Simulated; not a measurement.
# Ta2N2, Hartree-Fock: a self-consistent calculation at fixed positions

Program: an electronic-structure code (development build), plane waves with its own PAW datasets. The cell matches entry 9008876 of the Crystallography Open Database, at 1.019 times its volume per atom.

## Input

Lengths are in Å, energies in eV and positions fractional. Keys for the starting density, mixing and convergence are left out.

```yaml
crystal:
  lattice:
    - [3.068782, 0.0, 0.0]
    - [-1.534391, 2.657645, 0.0]
    - [0.0, 0.0, 4.97042]
  atoms:
    - { symbol: Ta, position: [0.33333, 0.66667, 0.0] }
    - { symbol: Ta, position: [0.66666, 0.33333, 0.5] }
    - { symbol: "N", position: [0.33333, 0.66667, 0.385] }
    - { symbol: "N", position: [0.66666, 0.33333, 0.885] }
kpoints:
  mp_grid: { grid: [4, 4, 2], shift: [0, 0, 0] }
magnetization:
  spin_polarized: false
scf:
  occupations: { method: fermi_dirac }
hamiltonian:
  pseudopotentials: { kind: paw }
  xc: hf
basis:
  ecutwfc: 420
```

## Result

The hybrid ran on the mesh above. Its free energy and density were then corrected to a 7×7×4 mesh, by adding the change that a PBE run showed between the two meshes.

- Free energy: -20360.8234 eV per cell, -5090.2059 eV per atom (its zero depends on the PAW datasets)
- Valence electrons: 36
- k-points at the start of the run: 8
- Spin: not polarised

Electrons near each atom are the smooth valence density's integral over a sphere (radii in Å: Ta 1.40, N 1.02). The spheres may overlap, only waves up to 11 Å⁻¹ are summed, and the values aren't ionic charges.

| Atom | Electrons |
|---|---|
| Ta 1 | 12.83 |
| Ta 2 | 12.83 |
| N 3 | 5.83 |
| N 4 | 5.83 |

Long-wave Fourier components of the smooth valence density, as its integral over the cell times exp(-iG·r), in electrons:

| h k l | d, Å | Re | Im |
|---|---|---|---|
| 0 1 0 | 2.658 | -8.80 | 0.00 |
| 1 0 0 | 2.658 | -8.80 | 0.00 |
| 1 -1 0 | 2.658 | -8.80 | 0.00 |
| 0 0 2 | 2.485 | 11.1 | 5.79 |
| 0 1 1 | 2.344 | 3.19 | 4.48 |
| 0 1 -1 | 2.344 | -3.19 | 4.48 |
| 1 0 1 | 2.344 | -3.19 | -4.48 |
| 1 0 -1 | 2.344 | 3.19 | -4.48 |
| 1 -1 1 | 2.344 | 3.19 | 4.48 |
| 1 -1 -1 | 2.344 | -3.19 | 4.48 |
| 0 1 2 | 1.815 | -3.01 | -1.90 |
| 0 1 -2 | 1.815 | -3.01 | 1.90 |
| 1 0 2 | 1.815 | -3.01 | -1.90 |
| 1 0 -2 | 1.815 | -3.01 | 1.90 |

A later search on this cell and these settings reached a state 38 meV per atom lower, so the state above isn't the ground state.
